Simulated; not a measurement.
# Ag2Gd2, PBE: a self-consistent calculation at fixed positions

Program: an electronic-structure code (development build), plane waves with its own PAW datasets. The cell matches entry 1509359 of the Crystallography Open Database, at 0.980 times its volume per atom.

## Input

Lengths are in Å, energies in eV and positions fractional. Keys for the starting density, mixing and convergence are left out.

```yaml
crystal:
  lattice:
    - [7.25748535, 0.0, 0.0]
    - [0.0, 3.62874268, 0.0]
    - [0.0, 0.0, 3.62874268]
  atoms:
    - { symbol: Ag, position: [0.0, 0.0, 0.0] }
    - { symbol: Ag, position: [0.5, 0.0, 0.0] }
    - { symbol: Gd, position: [0.25, 0.5, 0.5] }
    - { symbol: Gd, position: [0.75, 0.5, 0.5] }
kpoints:
  mp_grid: { grid: [3, 5, 5], shift: [0.0, 0.0, 0.0] }
magnetization:
  spin_polarized: true
scf:
  occupations: { method: fermi_dirac, width: 0.1298 }
hamiltonian:
  pseudopotentials: { kind: paw }
  xc: pbe
basis:
  ecutwfc: 420
```

## Result

- Free energy: -33846.9028 eV per cell, -8461.7257 eV per atom (its zero depends on the PAW datasets)
- Energy extrapolated to zero smearing: -33846.7658 eV per cell
- Valence electrons: 74
- k-points at the start of the run: 12
- Spin: collinear
- Total spin moment of the cell: about 14.3 μB

Electrons near each atom are the smooth valence density's integral over a sphere (radii in Å: Ag 1.40, Gd 1.40). The spheres may overlap, only waves up to 11 Å⁻¹ are summed, and the values aren't ionic charges. The spin moments are the program's own, from other spheres that don't overlap.

| Atom | Electrons | Spin moment, μB |
|---|---|---|
| Ag 1 | 18.14 | 0.02 |
| Ag 2 | 18.14 | 0.02 |
| Gd 3 | 15.71 | 6.98 |
| Gd 4 | 15.71 | 6.98 |

Long-wave Fourier components of the smooth valence density, as its integral over the cell times exp(-iG·r), in electrons:

| h k l | d, Å | Re | Im |
|---|---|---|---|
| 0 0 1 | 3.629 | 4.52 | 0.00 |
| 0 1 0 | 3.629 | 4.52 | 0.00 |
| 2 0 0 | 3.629 | 4.53 | 0.00 |
| 0 1 1 | 2.566 | 40.0 | 0.00 |
| 0 1 -1 | 2.566 | 40.0 | 0.00 |
| 2 0 1 | 2.566 | 40.0 | 0.00 |
| 2 0 -1 | 2.566 | 40.0 | 0.00 |
| 2 1 0 | 2.566 | 40.0 | 0.00 |
| 2 -1 0 | 2.566 | 40.0 | 0.00 |
| 2 1 1 | 2.095 | 3.42 | 0.00 |
| 2 1 -1 | 2.095 | 3.42 | 0.00 |
| 2 -1 1 | 2.095 | 3.42 | 0.00 |
| 2 -1 -1 | 2.095 | 3.42 | 0.00 |
| 0 0 2 | 1.814 | 25.4 | 0.00 |

This state isn't known to be the ground state.
